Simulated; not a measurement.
# Cu2Re6, PBE: a self-consistent calculation at fixed positions

Program: an electronic-structure code (development build), plane waves with its own PAW datasets. The cell is a known structure type with other elements put in, at an estimated volume. It was generated, and needn't be a real material.

## Input

Lengths are in Å, energies in eV and positions fractional. Keys for the starting density, mixing and convergence are left out.

```yaml
crystal:
  lattice:
    - [4.74877, 0.0, 0.0]
    - [0.0, 4.74877, 0.0]
    - [0.0, 0.0, 4.74877]
  atoms:
    - { symbol: Cu, position: [0.0, 0.0, 0.0] }
    - { symbol: Cu, position: [0.5, 0.5, 0.5] }
    - { symbol: Re, position: [0.25, 0.0, 0.5] }
    - { symbol: Re, position: [0.5, 0.75, 0.0] }
    - { symbol: Re, position: [0.75, 0.0, 0.5] }
    - { symbol: Re, position: [0.5, 0.25, 0.0] }
    - { symbol: Re, position: [0.0, 0.5, 0.75] }
    - { symbol: Re, position: [0.0, 0.5, 0.25] }
kpoints:
  mp_grid: { grid: [4, 4, 4], shift: [0.5, 0.5, 0.5] }
magnetization:
  spin_polarized: false
scf:
  occupations: { method: fermi_dirac }
  lower_state_search: "off"
hamiltonian:
  pseudopotentials: { kind: paw }
  xc: pbe
basis:
  ecutwfc: 420
```

## Result

- Free energy: -78456.2232 eV per cell, -9807.0279 eV per atom (its zero depends on the PAW datasets)
- Energy extrapolated to zero smearing: -78456.1357 eV per cell
- Valence electrons: 128
- k-points at the start of the run: 4
- Spin: not polarised

Electrons near each atom are the smooth valence density's integral over a sphere (radii in Å: Cu 1.40, Re 1.40). The spheres may overlap, only waves up to 11 Å⁻¹ are summed, and the values aren't ionic charges.

| Atom | Electrons |
|---|---|
| Cu 1 | 19.35 |
| Cu 2 | 19.35 |
| Re 3 | 14.14 |
| Re 4 | 14.14 |
| Re 5 | 14.14 |
| Re 6 | 14.14 |
| Re 7 | 14.14 |
| Re 8 | 14.14 |

Long-wave Fourier components of the smooth valence density, as its integral over the cell times exp(-iG·r), in electrons:

| h k l | d, Å | Re | Im |
|---|---|---|---|
| 0 1 1 | 3.358 | 12.2 | 0.00 |
| 0 1 -1 | 3.358 | 12.2 | 0.00 |
| 1 0 1 | 3.358 | 12.2 | 0.00 |
| 1 0 -1 | 3.358 | 12.2 | 0.00 |
| 1 1 0 | 3.358 | 12.2 | 0.00 |
| 1 -1 0 | 3.358 | 12.2 | 0.00 |
| 0 0 2 | 2.374 | 37.8 | 0.00 |
| 0 2 0 | 2.374 | 37.8 | 0.00 |
| 2 0 0 | 2.374 | 37.8 | 0.00 |
| 0 1 2 | 2.124 | 20.1 | 0.00 |
| 0 1 -2 | 2.124 | 20.1 | 0.00 |
| 0 2 1 | 2.124 | -20.1 | 0.00 |
| 0 2 -1 | 2.124 | -20.1 | 0.00 |
| 1 0 2 | 2.124 | -20.1 | 0.00 |

This state isn't known to be the ground state.
